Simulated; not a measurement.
# MgAlF5O, a composed functional: a self-consistent calculation at fixed positions

Program: an electronic-structure code (development build), plane waves with its own PAW datasets. The cell is a crystal's, with a point defect. It was generated, and needn't be a real material.

## Input

Lengths are in Å, energies in eV and positions fractional. Keys for the starting density, mixing and convergence are left out.

```yaml
crystal:
  lattice:
    - [-0.004421, 0.009898, 3.561333]
    - [3.632851, -3.053169, 1.767579]
    - [3.677295, 3.100677, -1.776648]
  atoms:
    - { symbol: Mg, position: [0.062045, 0.94527, 0.025547] }
    - { symbol: Al, position: [0.998262, 0.51108, 0.503912] }
    - { symbol: F, position: [0.972261, 0.731937, 0.726772] }
    - { symbol: F, position: [0.001008, 0.290212, 0.3002] }
    - { symbol: F, position: [0.526795, 0.485509, 0.510713] }
    - { symbol: F, position: [0.706051, 0.770256, 0.214254] }
    - { symbol: F, position: [0.245225, 0.211954, 0.762128] }
    - { symbol: O, position: [0.409762, 0.843386, 0.657345] }
kpoints:
  mp_grid: { grid: [6, 4, 4], shift: [0.0, 0.0, 0.0] }
magnetization:
  spin_polarized: false
scf:
  occupations: { method: fermi_dirac }
  lower_state_search: "off"
hamiltonian:
  pseudopotentials: { kind: paw }
  xc: { exchange: b88, correlation: pbe }
basis:
  ecutwfc: 420
```

## Result

- Free energy: -7083.0172 eV per cell, -885.3771 eV per atom (its zero depends on the PAW datasets)
- Energy extrapolated to zero smearing: -7082.9657 eV per cell
- Valence electrons: 54
- k-points at the start of the run: 52
- Spin: not polarised

Electrons near each atom are the smooth valence density's integral over a sphere (radii in Å: Mg 1.40, Al 1.40, F 0.96, O 0.95). The spheres may overlap, only waves up to 11 Å⁻¹ are summed, and the values aren't ionic charges.

| Atom | Electrons |
|---|---|
| Mg 1 | 9.13 |
| Al 2 | 7.46 |
| F 3 | 6.85 |
| F 4 | 6.89 |
| F 5 | 6.87 |
| F 6 | 6.85 |
| F 7 | 6.80 |
| O 8 | 5.41 |

Long-wave Fourier components of the smooth valence density, as its integral over the cell times exp(-iG·r), in electrons:

| h k l | d, Å | Re | Im |
|---|---|---|---|
| 0 0 1 | 4.742 | -3.60 | 3.85 |
| 0 1 0 | 4.682 | 2.93 | 6.84 |
| 0 1 1 | 3.655 | 10.3 | 4.78 |
| 1 0 -1 | 3.205 | -0.83 | 1.27 |
| 1 1 0 | 3.198 | -2.01 | -7.86 |
| 1 0 0 | 3.091 | 7.47 | -3.47 |
| 0 1 -1 | 3.082 | 14.5 | 0.66 |
| 1 1 -1 | 3.076 | 7.04 | 4.09 |
| 0 0 2 | 2.371 | -7.80 | -5.58 |
| 1 1 1 | 2.365 | -4.47 | 1.68 |
| 1 0 -2 | 2.364 | -5.54 | -4.52 |
| 1 -1 -1 | 2.355 | -6.19 | -2.68 |
| 1 2 0 | 2.344 | -6.11 | -0.31 |
| 0 2 0 | 2.341 | -9.16 | 8.58 |

This state isn't known to be the ground state.
